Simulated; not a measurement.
# Ca15O16, r2SCAN: a self-consistent calculation at fixed positions

Program: an electronic-structure code (development build), plane waves with its own PAW datasets. The cell is a crystal's, with a point defect. It was generated, and needn't be a real material. It carries a charge of -1 e.

## Input

Lengths are in Å, energies in eV and positions fractional. Keys for the starting density, mixing and convergence are left out.

```yaml
crystal:
  lattice:
    - [-4.80813899, 4.80813899, 4.80813899]
    - [4.80813899, -4.80813899, 4.80813899]
    - [4.80813899, 4.80813899, -4.80813899]
  atoms:
    - { symbol: Ca, position: [0.0, 0.25, 0.75] }
    - { symbol: Ca, position: [0.0, 0.5, 0.5] }
    - { symbol: Ca, position: [0.0, 0.75, 0.25] }
    - { symbol: Ca, position: [0.25, 0.0, 0.75] }
    - { symbol: Ca, position: [0.25, 0.25, 0.5] }
    - { symbol: Ca, position: [0.25, 0.5, 0.25] }
    - { symbol: Ca, position: [0.25, 0.75, 0.0] }
    - { symbol: Ca, position: [0.5, 0.0, 0.5] }
    - { symbol: Ca, position: [0.5, 0.25, 0.25] }
    - { symbol: Ca, position: [0.5, 0.5, 0.0] }
    - { symbol: Ca, position: [0.5, 0.75, 0.75] }
    - { symbol: Ca, position: [0.75, 0.0, 0.25] }
    - { symbol: Ca, position: [0.75, 0.25, 0.0] }
    - { symbol: Ca, position: [0.75, 0.5, 0.75] }
    - { symbol: Ca, position: [0.75, 0.75, 0.5] }
    - { symbol: O, position: [0.5, 0.5, 0.5] }
    - { symbol: O, position: [0.5, 0.75, 0.25] }
    - { symbol: O, position: [0.5, 0.0, 0.0] }
    - { symbol: O, position: [0.5, 0.25, 0.75] }
    - { symbol: O, position: [0.75, 0.5, 0.25] }
    - { symbol: O, position: [0.73693214, 0.73693214, 0.0], spin: 0.1667 }
    - { symbol: O, position: [0.73693214, 0.0, 0.73693214], spin: 0.1667 }
    - { symbol: O, position: [0.75, 0.25, 0.5] }
    - { symbol: O, position: [0.0, 0.5, 0.0] }
    - { symbol: O, position: [0.0, 0.73693214, 0.73693214], spin: 0.1667 }
    - { symbol: O, position: [0.0, 0.0, 0.5] }
    - { symbol: O, position: [0.0, 0.26306786, 0.26306786], spin: 0.1667 }
    - { symbol: O, position: [0.25, 0.5, 0.75] }
    - { symbol: O, position: [0.25, 0.75, 0.5] }
    - { symbol: O, position: [0.26306786, 0.0, 0.26306786], spin: 0.1667 }
    - { symbol: O, position: [0.26306786, 0.26306786, 0.0], spin: 0.1667 }
kpoints:
  mp_grid: { grid: [3, 3, 3], shift: [0.5, 0.5, 0.5] }
magnetization:
  spin_polarized: true
scf:
  occupations: { method: fermi_dirac }
hamiltonian:
  pseudopotentials: { kind: paw }
  xc: r2scan
basis:
  ecutwfc: 500
total_charge: -1
```

## Result

- Free energy: -36467.8577 eV per cell, -1176.3825 eV per atom (its zero depends on the PAW datasets)
- Energy extrapolated to zero smearing: -36467.7734 eV per cell
- Valence electrons: 247
- k-points at the start of the run: 4
- Spin: collinear

Electrons near each atom are the smooth valence density's integral over a sphere (radii in Å: Ca 1.40, O 0.95). The spheres may overlap, only waves up to 11 Å⁻¹ are summed, and the values aren't ionic charges. The spin moments are the program's own, from other spheres that don't overlap.

| Atom | Electrons | Spin moment, μB |
|---|---|---|
| Ca 1 | 8.63 | 0.00 |
| Ca 2 | 8.74 | 0.00 |
| Ca 3 | 8.63 | 0.00 |
| Ca 4 | 8.63 | 0.00 |
| Ca 5 | 8.63 | 0.00 |
| Ca 6 | 8.63 | 0.00 |
| Ca 7 | 8.63 | 0.00 |
| Ca 8 | 8.74 | 0.00 |
| Ca 9 | 8.63 | 0.00 |
| Ca 10 | 8.74 | 0.00 |
| Ca 11 | 8.63 | 0.00 |
| Ca 12 | 8.63 | 0.00 |
| Ca 13 | 8.63 | 0.00 |
| Ca 14 | 8.63 | 0.00 |
| Ca 15 | 8.63 | 0.00 |
| O 16 | 5.71 | 0.00 |
| O 17 | 5.71 | 0.01 |
| O 18 | 5.71 | 0.00 |
| O 19 | 5.71 | 0.01 |
| O 20 | 5.71 | 0.01 |
| O 21 | 5.66 | 0.15 |
| O 22 | 5.66 | 0.15 |
| O 23 | 5.71 | 0.01 |
| O 24 | 5.71 | 0.00 |
| O 25 | 5.66 | 0.15 |
| O 26 | 5.71 | 0.00 |
| O 27 | 5.66 | 0.15 |
| O 28 | 5.71 | 0.01 |
| O 29 | 5.71 | 0.01 |
| O 30 | 5.66 | 0.15 |
| O 31 | 5.66 | 0.15 |

Long-wave Fourier components of the smooth valence density, as the integral over the cell of the density times exp(-iG·r), in electrons:

| h k l | d, Å | Re | Im |
|---|---|---|---|
| 0 0 1 | 6.800 | -10.4 | 0.00 |
| 0 1 0 | 6.800 | -10.4 | 0.00 |
| 0 1 -1 | 6.800 | -10.4 | 0.00 |
| 1 0 0 | 6.800 | -10.4 | 0.00 |
| 1 0 -1 | 6.800 | -10.4 | 0.00 |
| 1 -1 0 | 6.800 | -10.4 | 0.00 |
| 1 1 -1 | 4.808 | -7.27 | 0.00 |
| 1 -1 1 | 4.808 | -7.27 | 0.00 |
| 1 -1 -1 | 4.808 | -7.27 | 0.00 |
| 0 1 1 | 3.926 | -8.37 | 0.00 |
| 0 1 -2 | 3.926 | -8.37 | 0.00 |
| 0 2 -1 | 3.926 | -8.37 | 0.00 |
| 1 0 1 | 3.926 | -8.37 | 0.00 |
| 1 0 -2 | 3.926 | -8.37 | 0.00 |

This state isn't known to be the ground state.
